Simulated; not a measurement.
# Y2H2Pd6, PBEsol: a self-consistent calculation at fixed positions

Program: an electronic-structure code (development build), plane waves with its own PAW datasets. The cell is a known structure type with other elements put in, at an estimated volume. It was generated, and needn't be a real material.

## Input

Lengths are in Å, energies in eV and positions fractional. Keys for the starting density, mixing and convergence are left out.

```yaml
crystal:
  lattice:
    - [1.95579074, 3.38752411, 0.0]
    - [-1.95579074, 3.38752411, 0.0]
    - [0.0, 0.0, 11.18201824]
  atoms:
    - { symbol: "Y", position: [0.0, 0.0, 0.0], spin: 0.0 }
    - { symbol: "Y", position: [0.0, 0.0, 0.5], spin: 0.0 }
    - { symbol: H, position: [0.3333, 0.3334, 0.25], spin: 0.0 }
    - { symbol: H, position: [0.6666, 0.6667, 0.75], spin: 0.0 }
    - { symbol: Pd, position: [0.0, 0.0, 0.25], spin: 1.0 }
    - { symbol: Pd, position: [0.0, 0.0, 0.75], spin: 1.0 }
    - { symbol: Pd, position: [0.3333, 0.3334, 0.077], spin: 1.0 }
    - { symbol: Pd, position: [0.6666, 0.6667, 0.577], spin: 1.0 }
    - { symbol: Pd, position: [0.3333, 0.3334, 0.423], spin: 1.0 }
    - { symbol: Pd, position: [0.6667, 0.6667, 0.923], spin: 1.0 }
kpoints:
  mp_grid: { grid: [5, 5, 2], shift: [0.0, 0.0, 0.5] }
magnetization:
  spin_polarized: true
scf:
  occupations: { method: fermi_dirac }
hamiltonian:
  pseudopotentials: { kind: paw }
  xc: pbesol
basis:
  ecutwfc: 420
```

## Result

- Free energy: -49058.3398 eV per cell, -4905.8340 eV per atom (its zero depends on the PAW datasets)
- Energy extrapolated to zero smearing: -49058.3211 eV per cell
- Valence electrons: 132
- k-points at the start of the run: 25
- Spin: collinear, with every site's spin moment under 0.01 μB

Electrons near each atom are the smooth valence density's integral over a sphere (radii in Å: Y 1.40, H 0.66, Pd 1.40). The spheres may overlap, only waves up to 11 Å⁻¹ are summed, and the values aren't ionic charges.

| Atom | Electrons |
|---|---|
| Y 1 | 9.98 |
| Y 2 | 9.98 |
| H 3 | 0.57 |
| H 4 | 0.57 |
| Pd 5 | 17.17 |
| Pd 6 | 17.17 |
| Pd 7 | 17.72 |
| Pd 8 | 17.72 |
| Pd 9 | 17.72 |
| Pd 10 | 17.72 |

Long-wave Fourier components of the smooth valence density, as its integral over the cell times exp(-iG·r), in electrons:

| h k l | d, Å | Re | Im |
|---|---|---|---|
| 0 0 2 | 5.591 | 19.6 | 0.00 |
| 1 0 0 | 3.388 | 11.4 | 0.00 |
| 0 1 0 | 3.388 | 11.4 | 0.01 |
| 1 1 0 | 3.388 | 11.4 | 0.00 |
| 1 0 1 | 3.242 | -20.8 | 0.00 |
| 1 0 -1 | 3.242 | 20.9 | 0.01 |
| 0 1 1 | 3.242 | -20.8 | 0.01 |
| 0 1 -1 | 3.242 | 20.8 | -0.01 |
| 1 1 1 | 3.242 | 20.8 | 0.00 |
| 1 1 -1 | 3.242 | -20.9 | 0.01 |
| 0 1 2 | 2.897 | -24.7 | 0.00 |
| 0 1 -2 | 2.897 | -24.7 | 0.00 |
| 1 0 2 | 2.897 | -24.7 | 0.00 |
| 1 0 -2 | 2.897 | -24.7 | -0.01 |

This state isn't known to be the ground state.
